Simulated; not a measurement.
# Ir2S2, a composed functional: a self-consistent calculation at fixed positions

Program: an electronic-structure code (development build), plane waves with its own PAW datasets. The cell is a known structure type with other elements put in, at an estimated volume. It was generated, and needn't be a real material.

## Input

Lengths are in Å, energies in eV and positions fractional. Keys for the starting density, mixing and convergence are left out.

```yaml
crystal:
  lattice:
    - [3.60791563, 0.0, 0.0]
    - [-1.80395731, 3.12454906, 0.0]
    - [0.0, 0.0, 5.65961898]
  atoms:
    - { symbol: Ir, position: [0.0, 0.0, 0.0] }
    - { symbol: Ir, position: [0.0, 0.0, 0.5] }
    - { symbol: S, position: [0.33333, 0.66667, 0.275] }
    - { symbol: S, position: [0.66666, 0.33333, 0.775] }
kpoints:
  mp_grid: { grid: [6, 6, 3], shift: [0.0, 0.0, 0.0] }
magnetization:
  spin_polarized: false
scf:
  occupations: { method: fermi_dirac, width: 0.0116 }
  lower_state_search: "off"
hamiltonian:
  pseudopotentials: { kind: paw }
  xc:
    exchange: { pbe: { weight: 1.0, kappa: 0.52, mu: 0.2664 } }
    correlation: { pbe: { weight: 1.0, beta: 0.0612 } }
basis:
  ecutwfc: 420
```

## Result

- Free energy: -25794.0921 eV per cell, -6448.5230 eV per atom (its zero depends on the PAW datasets)
- Energy extrapolated to zero smearing: -25794.0909 eV per cell
- Valence electrons: 46
- k-points at the start of the run: 14
- Spin: not polarised

Electrons near each atom are the smooth valence density's integral over a sphere (radii in Å: Ir 1.40, S 1.32). The spheres may overlap, only waves up to 11 Å⁻¹ are summed, and the values aren't ionic charges.

| Atom | Electrons |
|---|---|
| Ir 1 | 16.02 |
| Ir 2 | 16.02 |
| S 3 | 5.54 |
| S 4 | 5.54 |

Long-wave Fourier components of the smooth valence density, as its integral over the cell times exp(-iG·r), in electrons:

| h k l | d, Å | Re | Im |
|---|---|---|---|
| 0 1 0 | 3.124 | 17.9 | 0.00 |
| 1 -1 0 | 3.124 | 17.9 | 0.00 |
| 1 0 0 | 3.124 | 17.9 | 0.00 |
| 0 0 2 | 2.830 | 14.5 | 1.47 |
| 0 1 1 | 2.735 | 3.65 | -0.58 |
| 0 1 -1 | 2.735 | -3.65 | -0.58 |
| 1 0 1 | 2.735 | -3.65 | 0.58 |
| 1 0 -1 | 2.735 | 3.65 | 0.58 |
| 1 -1 1 | 2.735 | 3.65 | -0.58 |
| 1 -1 -1 | 2.735 | -3.65 | -0.58 |
| 0 1 2 | 2.098 | 13.4 | -0.27 |
| 0 1 -2 | 2.098 | 13.4 | 0.27 |
| 1 0 2 | 2.098 | 13.4 | -0.27 |
| 1 0 -2 | 2.098 | 13.4 | 0.27 |

This state isn't known to be the ground state.
